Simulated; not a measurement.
# Ba4Cl8, r2SCAN: a self-consistent calculation at fixed positions

Program: an electronic-structure code (development build), plane waves with its own PAW datasets. The cell matches entry 1528836 of the Crystallography Open Database, at 0.986 times its volume per atom.

## Input

Lengths are in Å, energies in eV and positions fractional. Keys for the starting density, mixing and convergence are left out.

```yaml
crystal:
  lattice:
    - [7.840271, 0.0, 0.0]
    - [0.0, 9.36991, 0.0]
    - [0.0, 0.0, 4.708343]
  atoms:
    - { symbol: Ba, position: [0.2504, 0.118, 0.25] }
    - { symbol: Ba, position: [0.7496, 0.882, 0.75] }
    - { symbol: Ba, position: [0.7504, 0.382, 0.25] }
    - { symbol: Ba, position: [0.2496, 0.618, 0.75] }
    - { symbol: Cl, position: [0.356, 0.431, 0.25] }
    - { symbol: Cl, position: [0.644, 0.569, 0.75] }
    - { symbol: Cl, position: [0.856, 0.069, 0.25] }
    - { symbol: Cl, position: [0.144, 0.931, 0.75] }
    - { symbol: Cl, position: [0.027, 0.329, 0.75] }
    - { symbol: Cl, position: [0.973, 0.671, 0.25] }
    - { symbol: Cl, position: [0.527, 0.171, 0.75] }
    - { symbol: Cl, position: [0.473, 0.829, 0.25] }
kpoints:
  mp_grid: { grid: [3, 2, 4], shift: [0.5, 0.5, 0.5] }
magnetization:
  spin_polarized: false
scf:
  occupations: { method: fermi_dirac, width: 0.044 }
  lower_state_search: "off"
hamiltonian:
  pseudopotentials: { kind: paw }
  xc: r2scan
basis:
  ecutwfc: 500
```

## Result

- Free energy: -32561.3174 eV per cell, -2713.4431 eV per atom (its zero depends on the PAW datasets)
- Energy extrapolated to zero smearing: -32561.3174 eV per cell
- Valence electrons: 96
- k-points at the start of the run: 4
- Spin: not polarised

Electrons near each atom are the smooth valence density's integral over a sphere (radii in Å: Ba 1.40, Cl 1.28). The spheres may overlap, only waves up to 11 Å⁻¹ are summed, and the values aren't ionic charges.

| Atom | Electrons |
|---|---|
| Ba 1 | 7.32 |
| Ba 2 | 7.32 |
| Ba 3 | 7.32 |
| Ba 4 | 7.32 |
| Cl 5 | 6.29 |
| Cl 6 | 6.29 |
| Cl 7 | 6.29 |
| Cl 8 | 6.29 |
| Cl 9 | 6.23 |
| Cl 10 | 6.23 |
| Cl 11 | 6.23 |
| Cl 12 | 6.23 |

Long-wave Fourier components of the smooth valence density, as its integral over the cell times exp(-iG·r), in electrons:

| h k l | d, Å | Re | Im |
|---|---|---|---|
| 1 1 0 | 6.013 | 2.16 | 0.00 |
| 1 -1 0 | 6.013 | 2.16 | 0.00 |
| 0 2 0 | 4.685 | 4.38 | 0.00 |
| 0 1 1 | 4.207 | -5.33 | 0.00 |
| 0 1 -1 | 4.207 | 5.33 | 0.00 |
| 1 2 0 | 4.022 | -6.10 | 0.00 |
| 1 -2 0 | 4.022 | 6.10 | 0.00 |
| 2 0 0 | 3.920 | -6.63 | 0.00 |
| 1 1 1 | 3.707 | -2.35 | 0.00 |
| 1 1 -1 | 3.707 | 2.35 | 0.00 |
| 1 -1 1 | 3.707 | -2.35 | 0.00 |
| 1 -1 -1 | 3.707 | 2.35 | 0.00 |
| 2 1 0 | 3.616 | 2.22 | 0.00 |
| 2 -1 0 | 3.616 | -2.22 | 0.00 |

This state isn't known to be the ground state.
